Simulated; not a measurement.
# C2H4BrClF2, a composed functional: a self-consistent calculation at fixed positions

Program: an electronic-structure code (development build), plane waves with its own PAW datasets. The cell is a crystal's, with a point defect. It was generated, and needn't be a real material.

## Input

Lengths are in Å, energies in eV and positions fractional. Keys for the starting density, mixing and convergence are left out.

```yaml
crystal:
  lattice:
    - [6.842317, -0.003052, 0.028684]
    - [-0.001871, 4.243925, 0.007057]
    - [-1.565623, 0.008823, 4.815108]
  atoms:
    - { symbol: C, position: [0.186673, 0.865008, 0.346125] }
    - { symbol: C, position: [0.808059, 0.359041, 0.646084] }
    - { symbol: H, position: [0.150957, 0.610023, 0.293407] }
    - { symbol: H, position: [0.851416, 0.107388, 0.710671] }
    - { symbol: H, position: [0.269036, 0.892558, 0.573657] }
    - { symbol: H, position: [0.731871, 0.389769, 0.421399] }
    - { symbol: Br, position: [0.368705, 0.993018, 0.170199] }
    - { symbol: Cl, position: [0.633585, 0.488508, 0.830467] }
    - { symbol: F, position: [0.009201, 0.039067, 0.256823] }
    - { symbol: F, position: [0.989632, 0.546313, 0.735868] }
kpoints:
  mp_grid: { grid: [3, 4, 4], shift: [0.0, 0.5, 0.0] }
magnetization:
  spin_polarized: false
scf:
  occupations: { method: cold, width: 0.0155 }
  lower_state_search: "off"
hamiltonian:
  pseudopotentials: { kind: paw }
  xc: { exchange: { rpw86: 0.34, rpbe: 0.66 }, correlation: pbe }
basis:
  ecutwfc: 420
```

## Result

- Free energy: -6080.3607 eV per cell, -608.0361 eV per atom (its zero depends on the PAW datasets)
- Energy extrapolated to zero smearing: -6080.3607 eV per cell
- Valence electrons: 40
- k-points at the start of the run: 24
- Spin: not polarised

Electrons near each atom are the smooth valence density's integral over a sphere (radii in Å: C 1.06, H 0.66, Br 1.40, Cl 1.28, F 0.96). The spheres may overlap, only waves up to 11 Å⁻¹ are summed, and the values aren't ionic charges.

| Atom | Electrons |
|---|---|
| C 1 | 4.73 |
| C 2 | 4.47 |
| H 3 | 0.85 |
| H 4 | 0.84 |
| H 5 | 0.85 |
| H 6 | 0.86 |
| Br 7 | 6.35 |
| Cl 8 | 6.32 |
| F 9 | 6.83 |
| F 10 | 6.77 |

Long-wave Fourier components of the smooth valence density, as its integral over the cell times exp(-iG·r), in electrons:

| h k l | d, Å | Re | Im |
|---|---|---|---|
| 1 0 0 | 6.516 | 8.71 | 0.30 |
| 0 0 1 | 4.822 | -1.42 | 0.20 |
| 1 0 -1 | 4.606 | 6.85 | 0.38 |
| 0 1 0 | 4.244 | -0.28 | 0.07 |
| 1 1 0 | 3.556 | 5.96 | -9.34 |
| 1 -1 0 | 3.556 | -4.99 | -10.1 |
| 1 0 1 | 3.410 | -14.0 | -0.25 |
| 2 0 0 | 3.258 | 5.19 | -0.61 |
| 0 1 1 | 3.191 | 0.72 | -17.7 |
| 2 0 -1 | 3.188 | 1.24 | -0.14 |
| 0 1 -1 | 3.180 | -0.84 | 17.5 |
| 1 -1 -1 | 3.126 | 1.23 | 6.96 |
| 1 1 -1 | 3.116 | -1.11 | 6.79 |
| 1 1 1 | 2.661 | -3.11 | -6.73 |

This state isn't known to be the ground state.
